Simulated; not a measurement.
# Au3AgIn6Rb, a composed functional: a self-consistent calculation at fixed positions

Program: an electronic-structure code (development build), plane waves with its own PAW datasets. The cell is a crystal's, with a point defect. It was generated, and needn't be a real material.

## Input

Lengths are in Å, energies in eV and positions fractional. Keys for the starting density, mixing and convergence are left out.

```yaml
crystal:
  lattice:
    - [8.167739, 0.138262, -0.005062]
    - [-3.964131, 6.906509, -0.055927]
    - [-0.002811, -0.03748, 4.478593]
  atoms:
    - { symbol: Au, position: [0.342053, 0.66872, 0.981309] }
    - { symbol: Au, position: [0.795267, 0.206689, 0.49269] }
    - { symbol: Au, position: [0.405511, 0.198336, 0.489322] }
    - { symbol: Ag, position: [0.79284, 0.577145, 0.487069] }
    - { symbol: In, position: [0.207828, 0.81533, 0.505246] }
    - { symbol: In, position: [0.596376, 0.796138, 0.505393] }
    - { symbol: In, position: [0.195071, 0.400458, 0.507278] }
    - { symbol: In, position: [0.523385, 0.467724, 0.982715] }
    - { symbol: In, position: [0.932282, 0.465031, 0.995253] }
    - { symbol: In, position: [0.530433, 0.063425, 0.01408] }
    - { symbol: Rb, position: [0.001115, 0.006226, 0.008235] }
kpoints:
  mp_grid: { grid: [3, 3, 4], shift: [0.0, 0.5, 0.0] }
magnetization:
  spin_polarized: false
scf:
  occupations: { method: cold, width: 0.194 }
  lower_state_search: "off"
hamiltonian:
  pseudopotentials: { kind: paw }
  xc: { exchange: { slater: 0.79, rpbe: 0.21 }, correlation: pbe }
basis:
  ecutwfc: 420
```

## Result

- Free energy: -81837.3480 eV per cell, -7439.7589 eV per atom (its zero depends on the PAW datasets)
- Energy extrapolated to zero smearing: -81837.3500 eV per cell
- Valence electrons: 163
- k-points at the start of the run: 19
- Spin: not polarised

Electrons near each atom are the smooth valence density's integral over a sphere (radii in Å: Au 1.40, Ag 1.40, In 1.40, Rb 1.40). The spheres may overlap, only waves up to 11 Å⁻¹ are summed, and the values aren't ionic charges.

| Atom | Electrons |
|---|---|
| Au 1 | 17.96 |
| Au 2 | 17.82 |
| Au 3 | 17.85 |
| Ag 4 | 18.05 |
| In 5 | 11.47 |
| In 6 | 11.46 |
| In 7 | 11.45 |
| In 8 | 11.48 |
| In 9 | 11.45 |
| In 10 | 11.47 |
| Rb 11 | 7.47 |

Long-wave Fourier components of the smooth valence density, as its integral over the cell times exp(-iG·r), in electrons:

| h k l | d, Å | Re | Im |
|---|---|---|---|
| 1 0 0 | 7.152 | -21.5 | 2.50 |
| 0 1 0 | 6.972 | -19.6 | -4.54 |
| 1 -1 0 | 6.943 | -20.7 | -2.93 |
| 0 0 1 | 4.478 | -24.8 | 0.07 |
| 1 1 0 | 4.100 | 1.01 | -5.46 |
| 2 -1 0 | 4.082 | 1.10 | -2.75 |
| 1 -2 0 | 3.981 | 1.46 | -1.25 |
| 1 0 -1 | 3.812 | -8.96 | -11.5 |
| 0 1 -1 | 3.797 | -2.17 | 15.3 |
| 1 0 1 | 3.780 | -2.98 | -13.2 |
| 1 -1 1 | 3.776 | -6.92 | 14.6 |
| 1 -1 -1 | 3.750 | -0.11 | 13.8 |
| 0 1 1 | 3.740 | -7.63 | 10.1 |
| 2 0 0 | 3.576 | -7.83 | 21.9 |

This state isn't known to be the ground state.
